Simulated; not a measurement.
# DyGe, PBE: a self-consistent calculation at fixed positions

Program: an electronic-structure code (development build), plane waves with its own PAW datasets. The cell is a known structure type with other elements put in, at an estimated volume. It was generated, and needn't be a real material.

## Input

Lengths are in Å, energies in eV and positions fractional. Keys for the starting density, mixing and convergence are left out.

```yaml
crystal:
  lattice:
    - [0.0, 2.867349, 2.867349]
    - [2.867349, 0.0, 2.867349]
    - [2.867349, 2.867349, 0.0]
  atoms:
    - { symbol: Dy, position: [0.0, 0.0, 0.0] }
    - { symbol: Ge, position: [0.5, 0.5, 0.5] }
kpoints:
  mp_grid: { grid: [5, 5, 5], shift: [0.0, 0.0, 0.0] }
magnetization:
  spin_polarized: false
scf:
  occupations: { method: fermi_dirac, width: 0.0272 }
  lower_state_search: "off"
hamiltonian:
  pseudopotentials: { kind: paw }
  xc: pbe
basis:
  ecutwfc: 420
```

## Result

- Free energy: -14897.3275 eV per cell, -7448.6637 eV per atom (its zero depends on the PAW datasets)
- Energy extrapolated to zero smearing: -14897.2723 eV per cell
- Valence electrons: 34
- k-points at the start of the run: 10
- Spin: not polarised

Electrons near each atom are the smooth valence density's integral over a sphere (radii in Å: Dy 1.40, Ge 1.40). The spheres may overlap, only waves up to 11 Å⁻¹ are summed, and the values aren't ionic charges.

| Atom | Electrons |
|---|---|
| Dy 1 | 17.89 |
| Ge 2 | 13.02 |

Long-wave Fourier components of the smooth valence density, as the integral over the cell of the density times exp(-iG·r), in electrons:

| h k l | d, Å | Re | Im |
|---|---|---|---|
| 0 0 1 | 3.311 | 3.26 | 0.00 |
| 0 1 0 | 3.311 | 3.26 | 0.00 |
| 1 0 0 | 3.311 | 3.26 | 0.00 |
| 1 1 1 | 3.311 | 3.26 | 0.00 |
| 0 1 1 | 2.867 | 21.6 | 0.00 |
| 1 0 1 | 2.867 | 21.6 | 0.00 |
| 1 1 0 | 2.867 | 21.6 | 0.00 |
| 0 1 -1 | 2.027 | 16.1 | 0.00 |
| 1 0 -1 | 2.027 | 16.1 | 0.00 |
| 1 1 2 | 2.027 | 16.1 | 0.00 |
| 1 2 1 | 2.027 | 16.1 | 0.00 |
| 1 -1 0 | 2.027 | 16.1 | 0.00 |
| 2 1 1 | 2.027 | 16.1 | 0.00 |
| 0 1 2 | 1.729 | 0.67 | 0.00 |

This state isn't known to be the ground state. Spin polarisation was switched off, and a magnetic state may lie much lower.
